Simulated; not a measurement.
# Pt4P2Gd4, PBE: a self-consistent calculation at fixed positions

Program: an electronic-structure code (development build), plane waves with its own PAW datasets. The cell is a known structure type with other elements put in, then strained and with its atoms displaced. It was generated, and needn't be a real material.

## Input

Lengths are in Å, energies in eV and positions fractional. Keys for the starting density, mixing and convergence are left out.

```yaml
crystal:
  lattice:
    - [4.894229, 2.770354, -0.006544]
    - [4.930477, -2.832229, -0.051402]
    - [1.74297, -0.072202, -8.105754]
  atoms:
    - { symbol: Pt, position: [0.283472, 0.956393, 0.016036] }
    - { symbol: Pt, position: [0.002761, 0.734929, 0.466959] }
    - { symbol: Pt, position: [0.783071, 0.032168, 0.987675] }
    - { symbol: Pt, position: [0.98233, 0.27024, 0.515419] }
    - { symbol: P, position: [0.140239, 0.869731, 0.768255] }
    - { symbol: P, position: [0.857429, 0.101895, 0.242312] }
    - { symbol: Gd, position: [0.488871, 0.17193, 0.688922] }
    - { symbol: Gd, position: [0.747514, 0.543552, 0.834555] }
    - { symbol: Gd, position: [0.567241, 0.728243, 0.363956] }
    - { symbol: Gd, position: [0.237684, 0.431141, 0.137337] }
kpoints:
  mp_grid: { grid: [4, 4, 3], shift: [0.0, 0.5, 0.0] }
magnetization:
  spin_polarized: false
scf:
  occupations: { method: fermi_dirac }
  lower_state_search: "off"
hamiltonian:
  pseudopotentials: { kind: paw }
  xc: pbe
basis:
  ecutwfc: 420
```

## Result

- Free energy: -88913.5856 eV per cell, -8891.3586 eV per atom (its zero depends on the PAW datasets)
- Energy extrapolated to zero smearing: -88911.8842 eV per cell
- Valence electrons: 154
- k-points at the start of the run: 24
- Spin: not polarised

Electrons near each atom are the smooth valence density's integral over a sphere (radii in Å: Pt 1.40, P 1.39, Gd 1.40). The spheres may overlap, only waves up to 11 Å⁻¹ are summed, and the values aren't ionic charges.

| Atom | Electrons |
|---|---|
| Pt 1 | 17.06 |
| Pt 2 | 17.03 |
| Pt 3 | 17.21 |
| Pt 4 | 16.98 |
| P 5 | 4.56 |
| P 6 | 4.63 |
| Gd 7 | 15.86 |
| Gd 8 | 15.91 |
| Gd 9 | 15.91 |
| Gd 10 | 15.84 |

Long-wave Fourier components of the smooth valence density, as its integral over the cell times exp(-iG·r), in electrons:

| h k l | d, Å | Re | Im |
|---|---|---|---|
| 0 0 1 | 8.095 | 3.05 | 2.29 |
| 0 1 0 | 4.857 | 8.57 | 0.95 |
| 1 0 0 | 4.818 | 7.27 | 6.31 |
| 1 1 0 | 4.796 | -10.0 | -3.54 |
| 1 1 1 | 4.583 | 10.4 | 3.40 |
| 0 1 1 | 4.410 | 29.5 | 0.02 |
| 1 0 1 | 4.325 | -28.5 | -11.8 |
| 0 0 2 | 4.047 | 27.2 | 5.02 |
| 1 0 -1 | 3.977 | 0.89 | -1.41 |
| 0 1 -1 | 3.956 | 0.41 | -9.21 |
| 1 1 -1 | 3.784 | 4.45 | 5.15 |
| 1 1 2 | 3.486 | 34.1 | 0.86 |
| 0 1 2 | 3.316 | -11.9 | -0.47 |
| 1 0 2 | 3.255 | -0.45 | -2.55 |

This state isn't known to be the ground state.
